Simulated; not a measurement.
# O7Sc2Si2, PBE: a self-consistent calculation at fixed positions

Program: an electronic-structure code (development build), plane waves with its own PAW datasets. The cell is disordered. It was generated, and needn't be a real material.

## Input

Lengths are in Å, energies in eV and positions fractional. Keys for the starting density, mixing and convergence are left out.

```yaml
crystal:
  lattice:
    - [4.489973, -0.535674, 0.089252]
    - [0.220957, 5.445646, 1.009008]
    - [0.938312, 0.167136, 5.263739]
  atoms:
    - { symbol: O, position: [0.536554, 0.89142, 0.185013] }
    - { symbol: O, position: [0.303325, 0.03986, 0.744027] }
    - { symbol: O, position: [0.317975, 0.835133, 0.524629] }
    - { symbol: O, position: [0.538195, 0.325033, 0.920372] }
    - { symbol: O, position: [0.999185, 0.578932, 0.164758] }
    - { symbol: O, position: [0.88984, 0.724546, 0.866814] }
    - { symbol: O, position: [0.870014, 0.517649, 0.652238] }
    - { symbol: Sc, position: [0.465199, 0.4409, 0.409909] }
    - { symbol: Sc, position: [0.052585, 0.080543, 0.187997] }
    - { symbol: Si, position: [0.41773, 0.686325, 0.898698] }
    - { symbol: Si, position: [0.796669, 0.117237, 0.695447] }
kpoints:
  mp_grid: { grid: [4, 4, 4], shift: [0.0, 0.0, 0.0] }
magnetization:
  spin_polarized: false
scf:
  occupations: { method: tetrahedron }
  lower_state_search: "off"
hamiltonian:
  pseudopotentials: { kind: paw }
  xc: pbe
basis:
  ecutwfc: 420
```

## Result

- Free energy: -9502.6178 eV per cell, -863.8743 eV per atom (its zero depends on the PAW datasets)
- Valence electrons: 72
- k-points at the start of the run: 36
- Spin: not polarised

Electrons near each atom are the smooth valence density's integral over a sphere (radii in Å: O 0.95, Sc 1.40, Si 1.40). The spheres may overlap, only waves up to 11 Å⁻¹ are summed, and the values aren't ionic charges.

| Atom | Electrons |
|---|---|
| O 1 | 5.49 |
| O 2 | 5.56 |
| O 3 | 5.45 |
| O 4 | 5.54 |
| O 5 | 5.48 |
| O 6 | 5.46 |
| O 7 | 5.45 |
| Sc 8 | 9.30 |
| Sc 9 | 9.28 |
| Si 10 | 3.41 |
| Si 11 | 3.25 |

Long-wave Fourier components of the smooth valence density, as its integral over the cell times exp(-iG·r), in electrons:

| h k l | d, Å | Re | Im |
|---|---|---|---|
| 0 1 0 | 5.372 | -0.85 | 3.62 |
| 0 0 1 | 5.104 | 1.66 | -1.27 |
| 1 0 0 | 4.409 | -2.62 | -3.36 |
| 0 1 1 | 4.231 | 3.44 | -1.74 |
| 1 0 1 | 3.752 | 2.80 | 3.79 |
| 1 -1 0 | 3.627 | 1.49 | -13.5 |
| 0 1 -1 | 3.329 | 4.85 | 1.23 |
| 1 1 0 | 3.225 | -0.20 | -5.18 |
| 1 1 1 | 3.185 | -6.26 | 0.89 |
| 1 0 -1 | 3.034 | 8.26 | 6.09 |
| 1 -1 1 | 2.977 | 15.1 | -6.33 |
| 1 -1 -1 | 2.936 | -10.1 | 2.78 |
| 0 2 0 | 2.686 | 9.32 | 1.12 |
| 0 2 1 | 2.648 | -5.71 | -11.3 |

This state isn't known to be the ground state.
